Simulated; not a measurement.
# Sr3Yb4O8, r2SCAN +U: a self-consistent calculation at fixed positions

Program: an electronic-structure code (development build), plane waves with its own PAW datasets. The cell is a crystal's, with a point defect. It was generated, and needn't be a real material.

## Input

Lengths are in Å, energies in eV and positions fractional. Keys for the starting density, mixing and convergence are left out.

```yaml
crystal:
  lattice:
    - [5.824546, -0.011255, -0.086901]
    - [-2.92202, 5.015112, 0.060449]
    - [-0.112682, -3.312734, 8.721895]
  atoms:
    - { symbol: Sr, position: [0.003522, 0.005384, 0.000592] }
    - { symbol: Sr, position: [0.173558, 0.342645, 0.509993] }
    - { symbol: Sr, position: [0.581994, 0.168921, 0.754089] }
    - { symbol: Yb, position: [0.440671, 0.882166, 0.323378] }
    - { symbol: Yb, position: [0.874517, 0.751008, 0.630351] }
    - { symbol: Yb, position: [0.755257, 0.491549, 0.233825] }
    - { symbol: Yb, position: [0.318331, 0.62921, 0.943152] }
    - { symbol: O, position: [0.177368, 0.213663, 0.7805] }
    - { symbol: O, position: [0.564222, 0.742983, 0.778229] }
    - { symbol: O, position: [0.029754, 0.591992, 0.78185] }
    - { symbol: O, position: [0.114266, 0.743496, 0.447361] }
    - { symbol: O, position: [0.625696, 0.326648, 0.448752] }
    - { symbol: O, position: [0.07798, 0.495354, 0.125429] }
    - { symbol: O, position: [0.629491, 0.700001, 0.121886] }
    - { symbol: O, position: [0.407728, 0.04337, 0.127224] }
kpoints:
  mp_grid: { grid: [4, 4, 2], shift: [0.0, 0.0, 0.0] }
magnetization:
  spin_polarized: false
scf:
  occupations: { method: fermi_dirac }
hamiltonian:
  pseudopotentials: { kind: paw }
  xc: r2scan
  hubbard:
    projectors: all-electron-ortho-atomic
    sites: [{ species: Yb, l: f, u_eff: 3.48 }]
basis:
  ecutwfc: 500
```

## Result

- Free energy: -70457.0477 eV per cell, -4697.1365 eV per atom (its zero depends on the PAW datasets)
- Energy extrapolated to zero smearing: -70456.8448 eV per cell
- Valence electrons: 174
- k-points at the start of the run: 20
- Spin: not polarised

Electrons near each atom are the smooth valence density's integral over a sphere (radii in Å: Sr 1.40, Yb 1.40, O 0.95). The spheres may overlap, only waves up to 11 Å⁻¹ are summed, and the values aren't ionic charges.

| Atom | Electrons |
|---|---|
| Sr 1 | 8.10 |
| Sr 2 | 7.97 |
| Sr 3 | 8.06 |
| Yb 4 | 22.30 |
| Yb 5 | 22.33 |
| Yb 6 | 22.29 |
| Yb 7 | 22.42 |
| O 8 | 5.71 |
| O 9 | 5.70 |
| O 10 | 5.71 |
| O 11 | 5.70 |
| O 12 | 5.70 |
| O 13 | 5.71 |
| O 14 | 5.70 |
| O 15 | 5.69 |

Eigenvalues of the Hubbard occupation matrices (for one spin):

- Yb 4 4f: 0.82 0.98 0.99 0.99 0.99 1.00 1.00
- Yb 5 4f: 0.82 0.97 0.99 1.00 1.00 1.00 1.00
- Yb 6 4f: 0.76 0.99 0.99 0.99 1.00 1.00 1.00
- Yb 7 4f: 0.66 0.99 0.99 1.00 1.00 1.00 1.00

Long-wave Fourier components of the smooth valence density, as its integral over the cell times exp(-iG·r), in electrons:

| h k l | d, Å | Re | Im |
|---|---|---|---|
| 0 0 1 | 8.730 | 3.09 | -7.85 |
| 1 -1 0 | 4.977 | -15.7 | -10.2 |
| 1 0 0 | 4.917 | -8.63 | 0.66 |
| 0 1 -1 | 4.914 | -7.60 | -1.90 |
| 1 0 -1 | 4.726 | -16.5 | -40.4 |
| 0 1 0 | 4.689 | -20.7 | 42.5 |
| 1 -1 1 | 4.662 | -14.7 | 53.7 |
| 0 0 2 | 4.365 | -17.7 | 0.50 |
| 1 -1 -1 | 4.050 | 10.7 | -1.40 |
| 0 1 -2 | 3.966 | -0.12 | -5.49 |
| 1 0 1 | 3.946 | 1.33 | 5.03 |
| 1 0 -2 | 3.666 | -17.5 | -4.03 |
| 0 1 1 | 3.632 | -13.2 | 4.20 |
| 1 -1 2 | 3.583 | -14.0 | -5.53 |

This state isn't known to be the ground state.
